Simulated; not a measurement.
# W2Mn4O8, PBE +U: a self-consistent calculation at fixed positions

Program: an electronic-structure code (development build), plane waves with its own PAW datasets. The cell is a known structure type with other elements put in, then strained and with its atoms displaced. It was generated, and needn't be a real material.

## Input

Lengths are in Å, energies in eV and positions fractional. Keys for the starting density, mixing and convergence are left out.

```yaml
crystal:
  lattice:
    - [-0.023423, 4.26155, 4.301224]
    - [4.328919, 0.044211, 4.23359]
    - [4.395137, 4.260135, -0.022007]
  atoms:
    - { symbol: W, position: [0.130956, 0.117805, 0.131393] }
    - { symbol: W, position: [0.879252, 0.883164, 0.866426] }
    - { symbol: Mn, position: [0.501164, 0.501848, 0.499957] }
    - { symbol: Mn, position: [0.006493, 0.488458, 0.510364] }
    - { symbol: Mn, position: [0.496639, 0.495936, 0.996388] }
    - { symbol: Mn, position: [0.488584, 0.989415, 0.511479] }
    - { symbol: O, position: [0.255668, 0.280718, 0.247748] }
    - { symbol: O, position: [0.275573, 0.752567, 0.743057] }
    - { symbol: O, position: [0.248854, 0.269287, 0.730876] }
    - { symbol: O, position: [0.744271, 0.273743, 0.745771] }
    - { symbol: O, position: [0.710299, 0.280221, 0.247444] }
    - { symbol: O, position: [0.730319, 0.760635, 0.732563] }
    - { symbol: O, position: [0.264437, 0.721064, 0.255581] }
    - { symbol: O, position: [0.727944, 0.732096, 0.280638] }
kpoints:
  mp_grid: { grid: [4, 4, 4], shift: [0.5, 0.0, 0.5] }
magnetization:
  spin_polarized: true
scf:
  occupations: { method: fermi_dirac }
hamiltonian:
  pseudopotentials: { kind: paw }
  xc: pbe
  hubbard:
    projectors: atomic
    sites: [{ species: Mn, l: d, u: 5.69, j: 0.57 }]
basis:
  ecutwfc: 420
```

## Result

- Free energy: -40894.1055 eV per cell, -2921.0075 eV per atom (its zero depends on the PAW datasets)
- Energy extrapolated to zero smearing: -40894.0395 eV per cell
- Valence electrons: 136
- k-points at the start of the run: 32
- Spin: collinear
- Total spin moment of the cell: about 16.0 μB

Electrons near each atom are the smooth valence density's integral over a sphere (radii in Å: W 1.40, Mn 1.40, O 0.95). The spheres may overlap, only waves up to 11 Å⁻¹ are summed, and the values aren't ionic charges. The spin moments are the program's own, from other spheres that don't overlap.

| Atom | Electrons | Spin moment, μB |
|---|---|---|
| W 1 | 12.62 | -0.61 |
| W 2 | 12.71 | -0.58 |
| Mn 3 | 14.73 | 3.90 |
| Mn 4 | 14.63 | 3.93 |
| Mn 5 | 14.85 | 3.88 |
| Mn 6 | 14.72 | 3.88 |
| O 7 | 5.79 | -0.01 |
| O 8 | 5.82 | 0.00 |
| O 9 | 5.78 | -0.01 |
| O 10 | 5.82 | -0.01 |
| O 11 | 5.73 | -0.01 |
| O 12 | 5.77 | -0.01 |
| O 13 | 5.79 | 0.00 |
| O 14 | 5.75 | -0.01 |

Long-wave Fourier components of the smooth valence density, as its integral over the cell times exp(-iG·r), in electrons:

| h k l | d, Å | Re | Im |
|---|---|---|---|
| 1 0 0 | 4.996 | -15.0 | -2.18 |
| 0 0 1 | 4.992 | -13.9 | 2.09 |
| 1 1 1 | 4.961 | 14.1 | 1.82 |
| 0 1 0 | 4.892 | -14.4 | -0.15 |
| 0 1 1 | 4.373 | 0.04 | 0.61 |
| 1 1 0 | 4.277 | 1.13 | -2.29 |
| 1 0 1 | 4.238 | -0.97 | 1.05 |
| 1 0 -1 | 3.090 | 15.1 | -0.87 |
| 1 1 2 | 3.059 | -14.9 | 2.65 |
| 1 -1 0 | 3.028 | 15.3 | 2.08 |
| 2 1 1 | 3.027 | -15.1 | -2.78 |
| 1 2 1 | 3.026 | -15.1 | -0.27 |
| 0 1 -1 | 2.994 | 14.6 | -3.68 |
| 0 1 2 | 2.644 | -26.9 | -0.80 |

This state isn't known to be the ground state.
